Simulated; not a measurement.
# GeAg2S4Ba, CAM-B3LYP: a self-consistent calculation at fixed positions

Program: an electronic-structure code (development build), plane waves with its own PAW datasets. The cell is strained, with displaced atoms. It was generated, and needn't be a real material. It carries a charge of +1 e.

## Input

Lengths are in Å, energies in eV and positions fractional. Keys for the starting density, mixing and convergence are left out.

```yaml
crystal:
  lattice:
    - [-3.360554, 3.476772, 3.935808]
    - [3.36488, -3.52427, 3.979945]
    - [3.258279, 3.421994, -3.976261]
  atoms:
    - { symbol: Ge, position: [0.523035, 0.513006, 0.018736] }
    - { symbol: Ag, position: [0.730815, 0.218519, 0.494079] }
    - { symbol: Ag, position: [0.234062, 0.717722, 0.452931] }
    - { symbol: S, position: [0.490508, 0.495566, 0.350721] }
    - { symbol: S, position: [0.457792, 0.84701, 0.024235] }
    - { symbol: S, position: [0.174533, 0.183491, 0.656775] }
    - { symbol: S, position: [0.869942, 0.459484, 0.018089] }
    - { symbol: Ba, position: [0.99669, 0.962311, 0.009164] }
kpoints:
  mp_grid: { grid: [2, 2, 3], shift: [0, 0, 0] }
magnetization:
  spin_polarized: false
scf:
  occupations: { method: fermi_dirac }
hamiltonian:
  pseudopotentials: { kind: paw }
  xc: cam_b3lyp
total_charge: 1
basis:
  ecutwfc: 420
```

## Result

The hybrid ran on the mesh above. Its free energy and density were then corrected to a 4×4×4 mesh, by adding the change that a BLYP run showed between the two meshes.

- Free energy: -29140.5946 eV per cell, -3642.5743 eV per atom (its zero depends on the PAW datasets)
- Valence electrons: 85
- k-points at the start of the run: 8
- Spin: not polarised

Electrons near each atom are the smooth valence density's integral over a sphere (radii in Å: Ge 1.40, Ag 1.40, S 1.32, Ba 1.40). The spheres may overlap, only waves up to 11 Å⁻¹ are summed, and the values aren't ionic charges.

| Atom | Electrons |
|---|---|
| Ge 1 | 13.47 |
| Ag 2 | 18.03 |
| Ag 3 | 18.09 |
| S 4 | 5.42 |
| S 5 | 5.43 |
| S 6 | 5.42 |
| S 7 | 5.45 |
| Ba 8 | 7.31 |

Long-wave Fourier components of the smooth valence density, as the integral over the cell of the density times exp(-iG·r), in electrons:

| h k l | d, Å | Re | Im |
|---|---|---|---|
| 0 1 -1 | 5.230 | -13.7 | 1.00 |
| 1 0 0 | 5.169 | -9.35 | -0.46 |
| 0 1 0 | 5.081 | -10.0 | 0.73 |
| 1 0 -1 | 5.076 | -3.97 | -0.65 |
| 1 -1 0 | 4.850 | -12.3 | 1.69 |
| 0 0 1 | 4.705 | -9.73 | -7.95 |
| 1 1 -1 | 3.958 | -19.1 | -4.46 |
| 1 -1 1 | 3.448 | 32.7 | 0.10 |
| 1 -1 -1 | 3.311 | 31.3 | -7.47 |
| 0 2 -1 | 3.080 | 36.0 | 16.1 |
| 2 0 -1 | 3.053 | 37.1 | 9.08 |
| 1 1 -2 | 3.040 | 38.6 | -7.87 |
| 1 1 0 | 3.018 | 35.5 | -0.23 |
| 1 -2 1 | 2.895 | -1.67 | 3.56 |

This state isn't known to be the ground state.
